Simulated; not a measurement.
# CaMg2Sb2, PBE: a self-consistent calculation at fixed positions

Program: an electronic-structure code (development build), plane waves with its own PAW datasets. The cell is a known structure type with other elements put in, then strained and with its atoms displaced. It was generated, and needn't be a real material.

## Input

Lengths are in Å, energies in eV and positions fractional. Keys for the starting density, mixing and convergence are left out.

```yaml
crystal:
  lattice:
    - [2.285206, 3.938087, 0.038694]
    - [-2.204847, 3.891692, 0.042921]
    - [-0.006945, 0.077413, 7.533512]
  atoms:
    - { symbol: Ca, position: [0.000904, 0.008155, 0.006068] }
    - { symbol: Mg, position: [0.320255, 0.330954, 0.641998] }
    - { symbol: Mg, position: [0.65313, 0.687533, 0.368707] }
    - { symbol: Sb, position: [0.347935, 0.32709, 0.253631] }
    - { symbol: Sb, position: [0.666008, 0.683093, 0.742961] }
kpoints:
  mp_grid: { grid: [5, 5, 3], shift: [0.5, 0.0, 0.0] }
magnetization:
  spin_polarized: false
scf:
  occupations: { method: fermi_dirac }
  lower_state_search: "off"
hamiltonian:
  pseudopotentials: { kind: paw }
  xc: pbe
basis:
  ecutwfc: 420
```

## Result

- Free energy: -18636.6723 eV per cell, -3727.3345 eV per atom (its zero depends on the PAW datasets)
- Energy extrapolated to zero smearing: -18636.6720 eV per cell
- Valence electrons: 60
- k-points at the start of the run: 38
- Spin: not polarised

Electrons near each atom are the smooth valence density's integral over a sphere (radii in Å: Ca 1.40, Mg 1.40, Sb 1.40). The spheres may overlap, only waves up to 11 Å⁻¹ are summed, and the values aren't ionic charges.

| Atom | Electrons |
|---|---|
| Ca 1 | 8.41 |
| Mg 2 | 9.06 |
| Mg 3 | 9.05 |
| Sb 4 | 13.36 |
| Sb 5 | 13.37 |

Long-wave Fourier components of the smooth valence density, as the integral over the cell of the density times exp(-iG·r), in electrons:

| h k l | d, Å | Re | Im |
|---|---|---|---|
| 0 0 1 | 7.532 | -4.18 | 0.06 |
| 1 0 0 | 3.929 | -12.9 | -0.17 |
| 1 1 0 | 3.914 | -13.3 | 0.25 |
| 0 1 0 | 3.860 | -9.51 | 0.35 |
| 0 0 2 | 3.766 | -16.8 | -0.81 |
| 1 1 1 | 3.503 | 19.9 | -1.71 |
| 1 0 1 | 3.496 | 4.49 | 1.01 |
| 1 0 -1 | 3.472 | 18.5 | -1.32 |
| 0 1 1 | 3.452 | 2.95 | -1.51 |
| 1 1 -1 | 3.444 | 4.46 | 2.21 |
| 0 1 -1 | 3.418 | 18.3 | -0.71 |
| 1 1 2 | 2.742 | 24.9 | -1.60 |
| 1 0 2 | 2.731 | 4.29 | -0.82 |
| 0 1 2 | 2.712 | 2.06 | 0.67 |

This state isn't known to be the ground state.
